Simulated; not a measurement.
# Li4Ge2Zr, revPBE: a self-consistent calculation at fixed positions

Program: an electronic-structure code (development build), plane waves with its own PAW datasets. The cell is strained, with displaced atoms. It was generated, and needn't be a real material.

## Input

Lengths are in Å, energies in eV and positions fractional. Keys for the starting density, mixing and convergence are left out.

```yaml
crystal:
  lattice:
    - [4.660645, 0.04953, -0.05402]
    - [-2.287428, 3.996656, -0.047035]
    - [-2.385371, 1.20595, 6.100968]
  atoms:
    - { symbol: Li, position: [0.803241, 0.215262, 0.363197] }
    - { symbol: Li, position: [0.218438, 0.784744, 0.661223] }
    - { symbol: Li, position: [0.951078, 0.06869, 0.791357] }
    - { symbol: Li, position: [0.083252, 0.939164, 0.229684] }
    - { symbol: Ge, position: [0.640449, 0.393318, 0.89389] }
    - { symbol: Ge, position: [0.378225, 0.658455, 0.082492] }
    - { symbol: Zr, position: [0.510458, 0.482943, 0.509488] }
kpoints:
  mp_grid: { grid: [5, 5, 3], shift: [0.5, 0.5, 0.0] }
magnetization:
  spin_polarized: false
scf:
  occupations: { method: fermi_dirac, width: 0.0184 }
  lower_state_search: "off"
hamiltonian:
  pseudopotentials: { kind: paw }
  xc: revpbe
basis:
  ecutwfc: 420
```

## Result

- Free energy: -13606.5820 eV per cell, -1943.7974 eV per atom (its zero depends on the PAW datasets)
- Energy extrapolated to zero smearing: -13606.5789 eV per cell
- Valence electrons: 52
- k-points at the start of the run: 38
- Spin: not polarised

Electrons near each atom are the smooth valence density's integral over a sphere (radii in Å: Li 1.40, Ge 1.40, Zr 1.40). The spheres may overlap, only waves up to 11 Å⁻¹ are summed, and the values aren't ionic charges.

| Atom | Electrons |
|---|---|
| Li 1 | 2.86 |
| Li 2 | 2.97 |
| Li 3 | 2.80 |
| Li 4 | 2.74 |
| Ge 5 | 13.03 |
| Ge 6 | 12.86 |
| Zr 7 | 10.22 |

Long-wave Fourier components of the smooth valence density, as its integral over the cell times exp(-iG·r), in electrons:

| h k l | d, Å | Re | Im |
|---|---|---|---|
| 0 0 1 | 6.094 | 8.78 | 2.34 |
| 0 1 0 | 3.955 | -17.5 | 1.52 |
| 1 0 0 | 3.939 | -17.7 | 0.88 |
| 1 -1 -1 | 3.904 | -17.2 | 0.39 |
| 1 0 -1 | 3.769 | 2.53 | 0.28 |
| 1 -1 0 | 3.659 | 4.41 | -1.40 |
| 0 1 1 | 3.631 | 2.59 | 0.66 |
| 0 1 -1 | 3.074 | -11.0 | 5.64 |
| 0 0 2 | 3.047 | 8.36 | 0.99 |
| 1 -1 -2 | 3.010 | -11.4 | 0.69 |
| 1 0 1 | 2.983 | -11.6 | -1.22 |
| 1 0 -2 | 2.772 | 2.86 | -1.72 |
| 1 -1 1 | 2.696 | 4.68 | 2.61 |
| 0 1 2 | 2.657 | 3.27 | -0.08 |

This state isn't known to be the ground state.
